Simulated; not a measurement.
# Si6Gd3Cu4, a composed functional: a self-consistent calculation at fixed positions

Program: an electronic-structure code (development build), plane waves with its own PAW datasets. The cell is a known structure type with other elements put in, at an estimated volume. It was generated, and needn't be a real material.

## Input

Lengths are in Å, energies in eV and positions fractional. Keys for the starting density, mixing and convergence are left out.

```yaml
crystal:
  lattice:
    - [0.0, 3.990104, 0.0]
    - [3.990104, 0.0, 0.0]
    - [1.995052, 1.995052, -15.063231]
  atoms:
    - { symbol: Si, position: [0.854, 0.854, 0.292] }
    - { symbol: Si, position: [0.146, 0.146, 0.708] }
    - { symbol: Gd, position: [0.0, 0.0, 0.0], spin: 7.0 }
    - { symbol: Si, position: [0.75, 0.25, 0.5] }
    - { symbol: Si, position: [0.25, 0.75, 0.5] }
    - { symbol: Si, position: [0.4594, 0.4594, 0.0812] }
    - { symbol: Si, position: [0.5406, 0.5406, 0.9188] }
    - { symbol: Cu, position: [0.5902, 0.0902, 0.8196], spin: 1.0 }
    - { symbol: Cu, position: [0.0902, 0.5902, 0.8196], spin: 1.0 }
    - { symbol: Cu, position: [0.4098, 0.9098, 0.1804], spin: 1.0 }
    - { symbol: Cu, position: [0.9098, 0.4098, 0.1804], spin: 1.0 }
    - { symbol: Gd, position: [0.3256, 0.3256, 0.3488], spin: 7.0 }
    - { symbol: Gd, position: [0.6744, 0.6744, 0.6512], spin: 7.0 }
kpoints:
  mp_grid: { grid: [5, 5, 2], shift: [0.5, 0.5, 0.5] }
magnetization:
  spin_polarized: true
scf:
  occupations: { method: gaussian, width: 0.0808 }
hamiltonian:
  pseudopotentials: { kind: paw }
  xc: { exchange: { rpw86: 0.54, rpbe: 0.46 }, correlation: pbesol }
basis:
  ecutwfc: 420
```

## Result

- Free energy: -58623.9480 eV per cell, -4509.5345 eV per atom (its zero depends on the PAW datasets)
- Energy extrapolated to zero smearing: -58623.9374 eV per cell
- Valence electrons: 154
- k-points at the start of the run: 15
- Spin: collinear
- Total spin moment of the cell: about 21.2 μB

Electrons near each atom are the smooth valence density's integral over a sphere (radii in Å: Si 1.40, Gd 1.40, Cu 1.40). The spheres may overlap, only waves up to 11 Å⁻¹ are summed, and the values aren't ionic charges. The spin moments are the program's own, from other spheres that don't overlap.

| Atom | Electrons | Spin moment, μB |
|---|---|---|
| Si 1 | 3.33 | -0.01 |
| Si 2 | 3.33 | -0.01 |
| Gd 3 | 15.67 | 6.97 |
| Si 4 | 3.09 | -0.01 |
| Si 5 | 3.09 | -0.01 |
| Si 6 | 3.50 | -0.02 |
| Si 7 | 3.50 | -0.02 |
| Cu 8 | 18.54 | 0.00 |
| Cu 9 | 18.54 | 0.00 |
| Cu 10 | 18.54 | 0.00 |
| Cu 11 | 18.54 | 0.00 |
| Gd 12 | 15.81 | 6.98 |
| Gd 13 | 15.81 | 6.98 |

Long-wave Fourier components of the smooth valence density, as its integral over the cell times exp(-iG·r), in electrons:

| h k l | d, Å | Re | Im |
|---|---|---|---|
| 0 0 1 | 15.063 | 25.9 | 0.00 |
| 0 0 2 | 7.532 | -36.4 | 0.00 |
| 0 0 3 | 5.021 | -25.5 | 0.00 |
| 0 1 0 | 3.956 | -0.32 | 0.00 |
| 0 1 1 | 3.956 | -0.32 | 0.00 |
| 1 0 0 | 3.956 | -0.32 | 0.00 |
| 1 0 1 | 3.956 | -0.32 | 0.00 |
| 0 0 4 | 3.766 | -14.9 | 0.00 |
| 0 1 2 | 3.708 | 30.5 | 0.00 |
| 0 1 -1 | 3.708 | 30.5 | 0.00 |
| 1 0 2 | 3.708 | 30.5 | 0.00 |
| 1 0 -1 | 3.708 | 30.5 | 0.00 |
| 0 1 3 | 3.327 | -5.61 | 0.00 |
| 0 1 -2 | 3.327 | -5.61 | 0.00 |

This state isn't known to be the ground state.
